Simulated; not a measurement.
# F2N2H4, PBE: a self-consistent calculation at fixed positions

Program: an electronic-structure code (development build), plane waves with its own PAW datasets. The cell is a crystal's, with a point defect. It was generated, and needn't be a real material.

## Input

Lengths are in Å, energies in eV and positions fractional. Keys for the starting density, mixing and convergence are left out.

```yaml
crystal:
  lattice:
    - [0.00555, 3.355709, 0.001342]
    - [5.51936, -1.66872, -0.002749]
    - [1.411881, 0.000328, -5.018568]
  atoms:
    - { symbol: F, position: [0.90082, 0.791654, 0.754631] }
    - { symbol: F, position: [0.096049, 0.244519, 0.247019] }
    - { symbol: "N", position: [0.6317, 0.203375, 0.798305] }
    - { symbol: "N", position: [0.421216, 0.776835, 0.221079] }
    - { symbol: H, position: [0.677712, 0.231138, 0.575699] }
    - { symbol: H, position: [0.375742, 0.757205, 0.442763] }
    - { symbol: H, position: [0.684069, 0.408581, 0.781252] }
    - { symbol: H, position: [0.28587, 0.592577, 0.215187] }
kpoints:
  mp_grid: { grid: [6, 4, 4], shift: [0.0, 0.5, 0.0] }
magnetization:
  spin_polarized: false
scf:
  occupations: { method: cold, width: 0.0263 }
  lower_state_search: "off"
hamiltonian:
  pseudopotentials: { kind: paw }
  xc: pbe
basis:
  ecutwfc: 420
```

## Result

- Free energy: -2437.8874 eV per cell, -304.7359 eV per atom (its zero depends on the PAW datasets)
- Energy extrapolated to zero smearing: -2437.8875 eV per cell
- Valence electrons: 28
- k-points at the start of the run: 48
- Spin: not polarised

Electrons near each atom are the smooth valence density's integral over a sphere (radii in Å: F 0.96, N 1.02, H 0.66). The spheres may overlap, only waves up to 11 Å⁻¹ are summed, and the values aren't ionic charges.

| Atom | Electrons |
|---|---|
| F 1 | 6.44 |
| F 2 | 6.46 |
| N 3 | 4.59 |
| N 4 | 4.67 |
| H 5 | 0.76 |
| H 6 | 0.75 |
| H 7 | 0.78 |
| H 8 | 0.92 |

Long-wave Fourier components of the smooth valence density, as the integral over the cell of the density times exp(-iG·r), in electrons:

| h k l | d, Å | Re | Im |
|---|---|---|---|
| 0 1 0 | 5.315 | 2.89 | -0.08 |
| 0 0 1 | 5.018 | 1.43 | -0.09 |
| 0 1 1 | 4.273 | -3.32 | 1.46 |
| 0 1 -1 | 3.237 | 3.90 | -1.98 |
| 1 0 0 | 3.203 | 2.70 | 1.11 |
| 1 -1 0 | 3.197 | 1.13 | 2.38 |
| 1 0 1 | 2.805 | -11.5 | 0.95 |
| 1 -1 -1 | 2.803 | -12.7 | -0.27 |
| 0 2 1 | 2.667 | -1.70 | 0.84 |
| 0 2 0 | 2.658 | -14.9 | 1.49 |
| 1 0 -1 | 2.606 | 9.81 | -0.15 |
| 1 -1 1 | 2.601 | 11.4 | 0.05 |
| 0 1 2 | 2.552 | -0.28 | 0.20 |
| 0 0 2 | 2.509 | -14.5 | 0.56 |

This state isn't known to be the ground state.
